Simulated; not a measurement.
# NiO, a composed functional: a self-consistent calculation at fixed positions

Program: an electronic-structure code (development build), plane waves with its own PAW datasets. The cell is disordered. It was generated, and needn't be a real material.

## Input

Lengths are in Å, energies in eV and positions fractional. Keys for the starting density, mixing and convergence are left out.

```yaml
crystal:
  lattice:
    - [2.505934, -0.210208, 0.002401]
    - [-0.20051, 3.289485, 0.223052]
    - [-0.607912, -0.024601, 2.575109]
  atoms:
    - { symbol: Ni, position: [0.710834, 0.206636, 0.495413] }
    - { symbol: O, position: [0.606996, 0.688659, 0.961114] }
kpoints:
  mp_grid: { grid: [7, 6, 7], shift: [0.5, 0.0, 0.5] }
magnetization:
  spin_polarized: false
scf:
  occupations: { method: fermi_dirac }
  lower_state_search: "off"
hamiltonian:
  pseudopotentials: { kind: paw }
  xc: { exchange: { rpw86: 0.76, rpbe: 0.24 }, correlation: pbesol }
basis:
  ecutwfc: 420
```

## Result

- Free energy: -6437.9386 eV per cell, -3218.9693 eV per atom (its zero depends on the PAW datasets)
- Energy extrapolated to zero smearing: -6437.8867 eV per cell
- Valence electrons: 24
- k-points at the start of the run: 148
- Spin: not polarised

Electrons near each atom are the smooth valence density's integral over a sphere (radii in Å: Ni 1.38, O 0.95). The spheres may overlap, only waves up to 11 Å⁻¹ are summed, and the values aren't ionic charges.

| Atom | Electrons |
|---|---|
| Ni 1 | 17.48 |
| O 2 | 5.49 |

Long-wave Fourier components of the smooth valence density, as its integral over the cell times exp(-iG·r), in electrons:

| h k l | d, Å | Re | Im |
|---|---|---|---|
| 0 1 0 | 3.266 | 2.03 | -9.21 |
| 0 0 1 | 2.575 | -8.68 | 0.58 |
| 1 0 0 | 2.428 | -5.81 | 13.9 |
| 1 -1 0 | 2.084 | -8.13 | 1.82 |
| 0 1 1 | 2.062 | -5.02 | 12.8 |
| 1 0 -1 | 2.000 | 0.47 | -7.89 |
| 0 1 -1 | 1.985 | -2.94 | 13.1 |
| 1 1 0 | 1.836 | 7.75 | 2.35 |
| 1 -1 -1 | 1.821 | 12.1 | 0.16 |
| 0 2 0 | 1.633 | -9.05 | -6.05 |
| 1 1 -1 | 1.609 | -8.57 | -5.79 |
| 1 0 1 | 1.599 | 0.47 | -7.30 |
| 1 -1 1 | 1.473 | 8.88 | 1.19 |
| 1 -2 0 | 1.446 | -2.01 | -8.86 |

This state isn't known to be the ground state.
